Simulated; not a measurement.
# Cu2Ag2Se2, PBE +U: a self-consistent calculation at fixed positions

Program: an electronic-structure code (development build), plane waves with its own PAW datasets. The cell is strained, with displaced atoms. It was generated, and needn't be a real material.

## Input

Lengths are in Å, energies in eV and positions fractional. Keys for the starting density, mixing and convergence are left out.

```yaml
crystal:
  lattice:
    - [4.000581, -0.005569, 0.008732]
    - [-0.005522, 4.02962, 0.014938]
    - [0.013422, 0.023159, 6.250674]
  atoms:
    - { symbol: Cu, position: [0.28337, 0.721504, 0.10119] }
    - { symbol: Cu, position: [0.73905, 0.339033, 0.92123] }
    - { symbol: Ag, position: [0.274048, 0.279773, 0.468132] }
    - { symbol: Ag, position: [0.784171, 0.741407, 0.53588] }
    - { symbol: Se, position: [0.275563, 0.230938, 0.874316] }
    - { symbol: Se, position: [0.762316, 0.774019, 0.110382] }
kpoints:
  mp_grid: { grid: [5, 5, 3], shift: [0.5, 0.0, 0.0] }
magnetization:
  spin_polarized: true
scf:
  occupations: { method: fermi_dirac, width: 0.0579 }
hamiltonian:
  pseudopotentials: { kind: paw }
  xc: pbe
  hubbard:
    projectors: all-electron-ortho-atomic
    sites: [{ species: Cu, l: d, u_eff: 4.25 }]
    double_counting: amf
basis:
  ecutwfc: 420
```

## Result

- Free energy: -39364.3017 eV per cell, -6560.7169 eV per atom (its zero depends on the PAW datasets)
- Energy extrapolated to zero smearing: -39364.2902 eV per cell
- Valence electrons: 108
- k-points at the start of the run: 38
- Spin: collinear, with every site's spin moment under 0.01 μB

Electrons near each atom are the smooth valence density's integral over a sphere (radii in Å: Cu 1.40, Ag 1.40, Se 1.40). The spheres may overlap, only waves up to 11 Å⁻¹ are summed, and the values aren't ionic charges.

| Atom | Electrons |
|---|---|
| Cu 1 | 19.65 |
| Cu 2 | 19.77 |
| Ag 3 | 18.01 |
| Ag 4 | 17.95 |
| Se 5 | 15.87 |
| Se 6 | 16.15 |

Long-wave Fourier components of the smooth valence density, as the integral over the cell of the density times exp(-iG·r), in electrons:

| h k l | d, Å | Re | Im |
|---|---|---|---|
| 0 0 1 | 6.250 | 17.6 | -0.65 |
| 0 1 0 | 4.029 | -11.6 | 2.42 |
| 1 0 0 | 4.000 | -4.60 | 0.27 |
| 0 1 1 | 3.398 | 21.3 | -0.76 |
| 1 0 1 | 3.376 | -11.0 | 3.00 |
| 0 1 -1 | 3.375 | -28.7 | 3.31 |
| 1 0 -1 | 3.363 | 1.14 | 1.93 |
| 0 0 2 | 3.125 | 38.1 | -2.18 |
| 1 -1 0 | 2.843 | 19.7 | -7.90 |
| 1 1 0 | 2.835 | -17.3 | 1.61 |
| 1 1 1 | 2.590 | 32.5 | -12.9 |
| 1 -1 -1 | 2.590 | -37.0 | -4.61 |
| 1 -1 1 | 2.586 | -17.0 | 1.13 |
| 1 1 -1 | 2.574 | 23.9 | -5.73 |

This state isn't known to be the ground state.
